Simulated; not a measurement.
# Fe4Sn4, a composed functional: a self-consistent calculation at fixed positions

Program: an electronic-structure code (development build), plane waves with its own PAW datasets. The cell is a known structure type with other elements put in, at an estimated volume. It was generated, and needn't be a real material.

## Input

Lengths are in Å, energies in eV and positions fractional. Keys for the starting density, mixing and convergence are left out.

```yaml
crystal:
  lattice:
    - [6.38234638, 0.0, 0.0]
    - [0.0, 5.75853927, 0.0]
    - [0.0, 0.0, 3.57097358]
  atoms:
    - { symbol: Fe, position: [0.19, 0.01, 0.25] }
    - { symbol: Fe, position: [0.81, 0.99, 0.75] }
    - { symbol: Fe, position: [0.69, 0.49, 0.75] }
    - { symbol: Fe, position: [0.31, 0.51, 0.25] }
    - { symbol: Sn, position: [0.58, 0.2, 0.25] }
    - { symbol: Sn, position: [0.42, 0.8, 0.75] }
    - { symbol: Sn, position: [0.08, 0.3, 0.75] }
    - { symbol: Sn, position: [0.92, 0.7, 0.25] }
kpoints:
  mp_grid: { grid: [3, 3, 5], shift: [0.0, 0.5, 0.5] }
magnetization:
  spin_polarized: false
scf:
  occupations: { method: fermi_dirac }
  lower_state_search: "off"
hamiltonian:
  pseudopotentials: { kind: paw }
  xc: { exchange: { slater: 0.11, rpw86: 0.89 }, correlation: lda }
basis:
  ecutwfc: 420
```

## Result

- Free energy: -42490.2682 eV per cell, -5311.2835 eV per atom (its zero depends on the PAW datasets)
- Energy extrapolated to zero smearing: -42489.9986 eV per cell
- Valence electrons: 120
- k-points at the start of the run: 12
- Spin: not polarised

Electrons near each atom are the smooth valence density's integral over a sphere (radii in Å: Fe 1.40, Sn 1.40). The spheres may overlap, only waves up to 11 Å⁻¹ are summed, and the values aren't ionic charges.

| Atom | Electrons |
|---|---|
| Fe 1 | 15.92 |
| Fe 2 | 15.92 |
| Fe 3 | 15.92 |
| Fe 4 | 15.92 |
| Sn 5 | 12.61 |
| Sn 6 | 12.61 |
| Sn 7 | 12.61 |
| Sn 8 | 12.61 |

Long-wave Fourier components of the smooth valence density, as the integral over the cell of the density times exp(-iG·r), in electrons:

| h k l | d, Å | Re | Im |
|---|---|---|---|
| 1 1 0 | 4.276 | 8.54 | 0.00 |
| 1 -1 0 | 4.276 | 8.54 | 0.00 |
| 2 0 0 | 3.191 | -16.4 | 0.00 |
| 1 0 1 | 3.116 | -27.6 | 0.00 |
| 1 0 -1 | 3.116 | 27.6 | 0.00 |
| 0 2 0 | 2.879 | 19.1 | 0.00 |
| 2 1 0 | 2.791 | -26.5 | 0.00 |
| 2 -1 0 | 2.791 | 26.5 | 0.00 |
| 1 1 1 | 2.741 | 24.1 | 0.00 |
| 1 1 -1 | 2.741 | -24.1 | 0.00 |
| 1 -1 1 | 2.741 | -24.1 | 0.00 |
| 1 -1 -1 | 2.741 | 24.1 | 0.00 |
| 1 2 0 | 2.625 | 3.30 | 0.00 |
| 1 -2 0 | 2.625 | -3.30 | 0.00 |

This state isn't known to be the ground state. Spin polarisation was switched off, and a magnetic state may lie much lower.
